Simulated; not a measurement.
# P4O10, r2SCAN: a self-consistent calculation at fixed positions

Program: an electronic-structure code (development build), plane waves with its own PAW datasets. The cell is a slab in vacuum. It was generated, and needn't be a real material.

## Input

Lengths are in Å, energies in eV and positions fractional. Keys for the starting density, mixing and convergence are left out.

```yaml
crystal:
  lattice:
    - [8.625339, 0.0, 0.0]
    - [-0.903458, -4.785402, 0.0]
    - [0.0, 0.0, 16.044224]
  atoms:
    - { symbol: P, position: [0.338261, 0.957276, 0.03843] }
    - { symbol: P, position: [0.584338, 0.778055, 0.114828] }
    - { symbol: P, position: [0.074642, 0.662048, 0.135544] }
    - { symbol: P, position: [0.767867, 0.354164, 0.143957] }
    - { symbol: O, position: [0.336815, 0.209488, 0.080256] }
    - { symbol: O, position: [0.50211, 0.788679, 0.192322] }
    - { symbol: O, position: [0.031266, 0.908806, 0.174813] }
    - { symbol: O, position: [0.75422, 0.360873, 0.233279] }
    - { symbol: O, position: [0.209218, 0.712523, 0.06377] }
    - { symbol: O, position: [0.714962, 0.065871, 0.098031] }
    - { symbol: O, position: [0.164486, 0.500162, 0.196794] }
    - { symbol: O, position: [0.673545, 0.566669, 0.08872] }
    - { symbol: O, position: [0.480104, 0.796376, 0.032039] }
    - { symbol: O, position: [0.947294, 0.441587, 0.104358] }
kpoints:
  mp_grid: { grid: [2, 4, 1], shift: [0.5, 0.0, 0.0] }
magnetization:
  spin_polarized: false
scf:
  occupations: { method: fermi_dirac, width: 0.0937 }
  lower_state_search: "off"
hamiltonian:
  pseudopotentials: { kind: paw }
  xc: r2scan
basis:
  ecutwfc: 500
```

## Result

- Free energy: -8718.8877 eV per cell, -622.7777 eV per atom (its zero depends on the PAW datasets)
- Energy extrapolated to zero smearing: -8718.8177 eV per cell
- Valence electrons: 80
- k-points at the start of the run: 4
- Spin: not polarised

Electrons near each atom are the smooth valence density's integral over a sphere (radii in Å: P 1.39, O 0.95). The spheres may overlap, only waves up to 11 Å⁻¹ are summed, and the values aren't ionic charges.

| Atom | Electrons |
|---|---|
| P 1 | 8.84 |
| P 2 | 9.85 |
| P 3 | 10.01 |
| P 4 | 8.83 |
| O 5 | 5.91 |
| O 6 | 5.90 |
| O 7 | 5.87 |
| O 8 | 5.88 |
| O 9 | 6.06 |
| O 10 | 6.04 |
| O 11 | 5.70 |
| O 12 | 6.13 |
| O 13 | 6.04 |
| O 14 | 6.12 |

Long-wave Fourier components of the smooth valence density, as its integral over the cell times exp(-iG·r), in electrons:

| h k l | d, Å | Re | Im |
|---|---|---|---|
| 0 0 1 | 16.044 | 52.4 | -50.8 |
| 1 0 0 | 8.476 | -4.28 | 1.82 |
| 0 0 2 | 8.022 | 2.64 | -54.7 |
| 1 0 1 | 7.494 | -1.65 | -3.90 |
| 1 0 -1 | 7.494 | -10.9 | 0.18 |
| 1 0 2 | 5.826 | -7.33 | -6.81 |
| 1 0 -2 | 5.826 | -12.2 | -6.29 |
| 0 0 3 | 5.348 | -19.1 | -25.6 |
| 0 1 0 | 4.785 | -6.26 | 11.1 |
| 0 1 1 | 4.586 | 3.62 | 16.4 |
| 0 1 -1 | 4.586 | -5.81 | 2.49 |
| 1 -1 0 | 4.543 | -18.0 | 2.73 |
| 1 0 3 | 4.523 | -11.3 | -1.22 |
| 1 0 -3 | 4.523 | -9.35 | -10.7 |

This state isn't known to be the ground state.
